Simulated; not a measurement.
# Dy, PBE: a self-consistent calculation at fixed positions

Program: an electronic-structure code (development build), plane waves with its own PAW datasets. The cell is a known structure type with other elements put in, then strained and with its atoms displaced. It was generated, and needn't be a real material.

## Input

Lengths are in Å, energies in eV and positions fractional. Keys for the starting density, mixing and convergence are left out.

```yaml
crystal:
  lattice:
    - [-0.001674, 2.476676, 2.475264]
    - [2.478423, 0.001214, 2.472376]
    - [2.474169, 2.469533, 0.005468]
  atoms:
    - { symbol: Dy, position: [0.055014, 0.939308, 0.026247] }
kpoints:
  mp_grid: { grid: [6, 6, 6], shift: [0.5, 0.5, 0.5] }
magnetization:
  spin_polarized: false
scf:
  occupations: { method: fermi_dirac }
  lower_state_search: "off"
hamiltonian:
  pseudopotentials: { kind: paw }
  xc: pbe
basis:
  ecutwfc: 420
```

## Result

- Free energy: -10601.8625 eV per cell, -10601.8625 eV per atom (its zero depends on the PAW datasets)
- Energy extrapolated to zero smearing: -10601.4963 eV per cell
- Valence electrons: 20
- k-points at the start of the run: 108
- Spin: not polarised

Electrons near each atom are the smooth valence density's integral over a sphere (radii in Å: Dy 1.40). The spheres may overlap, only waves up to 11 Å⁻¹ are summed, and the values aren't ionic charges.

| Atom | Electrons |
|---|---|
| Dy 1 | 17.95 |

Long-wave Fourier components of the smooth valence density, as its integral over the cell times exp(-iG·r), in electrons:

| h k l | d, Å | Re | Im |
|---|---|---|---|
| 1 0 0 | 2.861 | 11.5 | -4.14 |
| 1 1 1 | 2.858 | 12.1 | -1.57 |
| 0 1 0 | 2.856 | 11.3 | 4.54 |
| 0 0 1 | 2.850 | 12.0 | -2.00 |
| 0 1 1 | 2.477 | 10.7 | 2.34 |
| 1 0 1 | 2.473 | 9.51 | -5.33 |
| 1 1 0 | 2.471 | 10.9 | 0.39 |
| 1 -1 0 | 1.752 | 5.43 | -4.83 |
| 2 1 1 | 1.751 | 6.46 | -3.32 |
| 1 2 1 | 1.750 | 7.03 | 1.81 |
| 1 0 -1 | 1.748 | 7.13 | -1.30 |
| 1 1 2 | 1.748 | 6.93 | -2.10 |
| 0 1 -1 | 1.745 | 6.17 | 3.75 |
| 1 -1 -1 | 1.494 | 4.63 | -2.92 |

This state isn't known to be the ground state.
